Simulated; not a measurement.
# Pb9Sr3As4La4, r2SCAN: a self-consistent calculation at fixed positions

Program: an electronic-structure code (development build), plane waves with its own PAW datasets. The cell is a stack of two films. It was generated, and needn't be a real material.

## Input

Lengths are in Å, energies in eV and positions fractional. Keys for the starting density, mixing and convergence are left out.

```yaml
crystal:
  lattice:
    - [4.672393, -0.001423, 0.014959]
    - [0.001413, -4.663691, 0.019422]
    - [0.089878, -0.117571, 28.330927]
  atoms:
    - { symbol: Pb, position: [0.507721, 0.443637, 0.151727] }
    - { symbol: Pb, position: [0.444656, 0.436767, 0.350286] }
    - { symbol: Pb, position: [0.476644, 0.426802, 0.554728] }
    - { symbol: Pb, position: [0.982736, 0.421235, 0.050932] }
    - { symbol: Pb, position: [0.970899, 0.422673, 0.250239] }
    - { symbol: Pb, position: [0.992862, 0.430016, 0.452122] }
    - { symbol: Pb, position: [0.954569, 0.911408, 0.14891] }
    - { symbol: Pb, position: [0.965834, 0.926442, 0.354061] }
    - { symbol: Pb, position: [0.983898, 0.87795, 0.55604] }
    - { symbol: Sr, position: [0.495746, 0.926691, 0.047814] }
    - { symbol: Sr, position: [0.488554, 0.913753, 0.252365] }
    - { symbol: Sr, position: [0.483674, 0.911728, 0.452867] }
    - { symbol: As, position: [0.453424, 0.974476, 0.6547] }
    - { symbol: As, position: [0.911015, 0.453903, 0.746845] }
    - { symbol: As, position: [0.418118, 0.964633, 0.846383] }
    - { symbol: As, position: [0.922357, 0.446877, 0.938203] }
    - { symbol: La, position: [0.922923, 0.447752, 0.655815] }
    - { symbol: La, position: [0.423932, 0.953762, 0.750691] }
    - { symbol: La, position: [0.923076, 0.441496, 0.841108] }
    - { symbol: La, position: [0.436458, 0.937312, 0.936425] }
kpoints:
  mp_grid: { grid: [4, 4, 1], shift: [0.0, 0.0, 0.0] }
magnetization:
  spin_polarized: false
scf:
  occupations: { method: fermi_dirac, width: 0.0855 }
  lower_state_search: "off"
hamiltonian:
  pseudopotentials: { kind: paw }
  xc: r2scan
basis:
  ecutwfc: 500
```

## Result

- Free energy: -162483.3269 eV per cell, -8124.1663 eV per atom (its zero depends on the PAW datasets)
- Energy extrapolated to zero smearing: -162483.2140 eV per cell
- Valence electrons: 260
- k-points at the start of the run: 10
- Spin: not polarised

Electrons near each atom are the smooth valence density's integral over a sphere (radii in Å: Pb 1.40, Sr 1.40, As 1.40, La 1.40). The spheres may overlap, only waves up to 11 Å⁻¹ are summed, and the values aren't ionic charges.

| Atom | Electrons |
|---|---|
| Pb 1 | 12.03 |
| Pb 2 | 12.02 |
| Pb 3 | 12.00 |
| Pb 4 | 12.07 |
| Pb 5 | 12.06 |
| Pb 6 | 12.06 |
| Pb 7 | 12.03 |
| Pb 8 | 12.02 |
| Pb 9 | 12.01 |
| Sr 10 | 8.08 |
| Sr 11 | 8.06 |
| Sr 12 | 8.06 |
| As 13 | 14.10 |
| As 14 | 14.42 |
| As 15 | 14.41 |
| As 16 | 14.09 |
| La 17 | 8.24 |
| La 18 | 8.25 |
| La 19 | 8.26 |
| La 20 | 8.28 |

Long-wave Fourier components of the smooth valence density, as its integral over the cell times exp(-iG·r), in electrons:

| h k l | d, Å | Re | Im |
|---|---|---|---|
| 0 0 1 | 28.330 | -3.25 | 5.05 |
| 0 0 2 | 14.165 | -6.75 | -0.11 |
| 0 0 3 | 9.443 | -3.82 | 0.92 |
| 0 0 4 | 7.082 | -11.4 | -0.30 |
| 0 0 5 | 5.666 | -5.40 | 9.98 |
| 0 0 6 | 4.722 | -1.66 | -6.16 |
| 1 0 0 | 4.672 | 9.59 | 7.19 |
| 0 1 0 | 4.664 | -12.8 | -2.21 |
| 1 0 1 | 4.615 | 5.73 | -2.43 |
| 0 1 1 | 4.608 | -2.30 | 4.66 |
| 1 0 -1 | 4.605 | 2.72 | 13.8 |
| 0 1 -1 | 4.596 | -3.82 | -12.2 |
| 1 0 2 | 4.446 | 10.8 | 2.08 |
| 0 1 2 | 4.441 | -2.31 | -0.25 |

This state isn't known to be the ground state.
